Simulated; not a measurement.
# O10V4Li2, a composed functional: a self-consistent calculation at fixed positions

Program: an electronic-structure code (development build), plane waves with its own PAW datasets. The cell matches entry 1529744 of the Crystallography Open Database, at 1.000 times its volume per atom.

## Input

Lengths are in Å, energies in eV and positions fractional. Keys for the starting density, mixing and convergence are left out.

```yaml
crystal:
  lattice:
    - [-11.2423, 0.0, 0.0]
    - [0.0, -4.9527, 1.8009]
    - [0.0, 4.9527, 1.8009]
  atoms:
    - { symbol: O, position: [0.8731, 0.9536, 0.0464] }
    - { symbol: O, position: [0.1269, 0.0464, 0.9536] }
    - { symbol: O, position: [0.3731, 0.0464, 0.9536] }
    - { symbol: O, position: [0.6269, 0.9536, 0.0464] }
    - { symbol: V, position: [0.599, 0.794, 0.206] }
    - { symbol: V, position: [0.401, 0.206, 0.794] }
    - { symbol: V, position: [0.099, 0.206, 0.794] }
    - { symbol: V, position: [0.901, 0.794, 0.206] }
    - { symbol: O, position: [0.9271, 0.2374, 0.7626] }
    - { symbol: O, position: [0.0729, 0.7626, 0.2374] }
    - { symbol: O, position: [0.4271, 0.7626, 0.2374] }
    - { symbol: O, position: [0.5729, 0.2374, 0.7626] }
    - { symbol: Li, position: [0.25, 0.891, 0.109] }
    - { symbol: Li, position: [0.75, 0.109, 0.891] }
    - { symbol: O, position: [0.75, 0.7145, 0.2855] }
    - { symbol: O, position: [0.25, 0.2855, 0.7145] }
kpoints:
  mp_grid: { grid: [2, 5, 5], shift: [0.0, 0.0, 0.0] }
magnetization:
  spin_polarized: false
scf:
  occupations: { method: cold, width: 0.252 }
  lower_state_search: "off"
hamiltonian:
  pseudopotentials: { kind: paw }
  xc: { exchange: r2scan, correlation: pbesol }
basis:
  ecutwfc: 500
```

## Result

- Free energy: -17807.6920 eV per cell, -1112.9807 eV per atom (its zero depends on the PAW datasets)
- Energy extrapolated to zero smearing: -17807.6830 eV per cell
- Valence electrons: 118
- k-points at the start of the run: 18
- Spin: not polarised

Electrons near each atom are the smooth valence density's integral over a sphere (radii in Å: O 0.95, V 1.40, Li 1.40). The spheres may overlap, only waves up to 11 Å⁻¹ are summed, and the values aren't ionic charges.

| Atom | Electrons |
|---|---|
| O 1 | 5.74 |
| O 2 | 5.74 |
| O 3 | 5.74 |
| O 4 | 5.74 |
| V 5 | 14.03 |
| V 6 | 14.03 |
| V 7 | 14.03 |
| V 8 | 14.03 |
| O 9 | 5.83 |
| O 10 | 5.83 |
| O 11 | 5.83 |
| O 12 | 5.83 |
| Li 13 | 3.08 |
| Li 14 | 3.08 |
| O 15 | 5.78 |
| O 16 | 5.78 |

Long-wave Fourier components of the smooth valence density, as its integral over the cell times exp(-iG·r), in electrons:

| h k l | d, Å | Re | Im |
|---|---|---|---|
| 2 0 0 | 5.621 | 11.0 | 0.00 |
| 0 1 -1 | 4.953 | -48.0 | 0.00 |
| 1 1 -1 | 4.532 | -10.4 | 0.00 |
| 1 -1 1 | 4.532 | 10.4 | 0.00 |
| 2 1 -1 | 3.716 | -14.2 | 0.00 |
| 2 -1 1 | 3.716 | -14.2 | 0.00 |
| 0 0 1 | 3.385 | 30.5 | 0.00 |
| 0 1 0 | 3.385 | 30.5 | 0.00 |
| 1 0 1 | 3.241 | 21.5 | 0.00 |
| 1 0 -1 | 3.241 | -21.5 | 0.00 |
| 1 1 0 | 3.241 | -21.5 | 0.00 |
| 1 -1 0 | 3.241 | 21.5 | 0.00 |
| 3 1 -1 | 2.988 | -28.0 | 0.00 |
| 3 -1 1 | 2.988 | 28.0 | 0.00 |

This state isn't known to be the ground state.
